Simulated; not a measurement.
# Sr2CuO2Mg2, a composed functional: a self-consistent calculation at fixed positions

Program: an electronic-structure code (development build), plane waves with its own PAW datasets. The cell is a known structure type with other elements put in, at an estimated volume. It was generated, and needn't be a real material.

## Input

Lengths are in Å, energies in eV and positions fractional. Keys for the starting density, mixing and convergence are left out.

```yaml
crystal:
  lattice:
    - [0.0, 3.757747, 0.0]
    - [3.757747, 0.0, 0.0]
    - [1.878874, 1.878874, -7.382201]
  atoms:
    - { symbol: Sr, position: [0.3922, 0.3922, 0.2156] }
    - { symbol: Sr, position: [0.6078, 0.6078, 0.7844] }
    - { symbol: Cu, position: [0.0, 0.0, 0.0] }
    - { symbol: O, position: [0.5, 0.0, 0.0] }
    - { symbol: O, position: [0.0, 0.5, 0.0] }
    - { symbol: Mg, position: [0.1832, 0.1832, 0.6336] }
    - { symbol: Mg, position: [0.8168, 0.8168, 0.3664] }
kpoints:
  mp_grid: { grid: [3, 3, 2], shift: [0, 0, 0] }
magnetization:
  spin_polarized: false
scf:
  occupations: { method: fermi_dirac }
hamiltonian:
  pseudopotentials: { kind: paw }
  xc:
    exchange: hjs_pbesol
    correlation: pbesol
    exx: { coeff: 0.157, omega: 0.273 }
basis:
  ecutwfc: 420
```

## Result

The hybrid ran on the mesh above. Its free energy and density were then corrected to a 5×5×3 mesh, by adding the change that a PBEsol run showed between the two meshes.

- Free energy: -18551.5015 eV per cell, -2650.2145 eV per atom (its zero depends on the PAW datasets)
- Valence electrons: 71
- k-points at the start of the run: 8
- Spin: not polarised

Electrons near each atom are the smooth valence density's integral over a sphere (radii in Å: Sr 1.40, Cu 1.40, O 0.95, Mg 1.40). The spheres may overlap, only waves up to 11 Å⁻¹ are summed, and the values aren't ionic charges.

| Atom | Electrons |
|---|---|
| Sr 1 | 8.39 |
| Sr 2 | 8.39 |
| Cu 3 | 19.87 |
| O 4 | 5.76 |
| O 5 | 5.76 |
| Mg 6 | 9.15 |
| Mg 7 | 9.15 |

Long-wave Fourier components of the smooth valence density, as its integral over the cell times exp(-iG·r), in electrons:

| h k l | d, Å | Re | Im |
|---|---|---|---|
| 0 0 1 | 7.382 | 20.8 | 0.00 |
| 0 0 2 | 3.691 | 13.7 | 0.00 |
| 0 1 0 | 3.642 | 13.0 | 0.00 |
| 0 1 1 | 3.642 | 13.0 | 0.00 |
| 1 0 0 | 3.642 | 13.0 | 0.00 |
| 1 0 1 | 3.642 | 13.0 | 0.00 |
| 0 1 2 | 2.987 | 5.06 | 0.00 |
| 1 0 2 | 2.987 | 5.06 | 0.00 |
| 1 0 -1 | 2.987 | 5.06 | 0.00 |
| 0 1 -1 | 2.987 | 5.06 | 0.00 |
| 1 1 1 | 2.657 | 26.6 | 0.00 |
| 1 -1 0 | 2.657 | 26.6 | 0.00 |
| 1 1 0 | 2.500 | -1.57 | 0.00 |
| 1 1 2 | 2.500 | -1.57 | 0.00 |

This state isn't known to be the ground state.
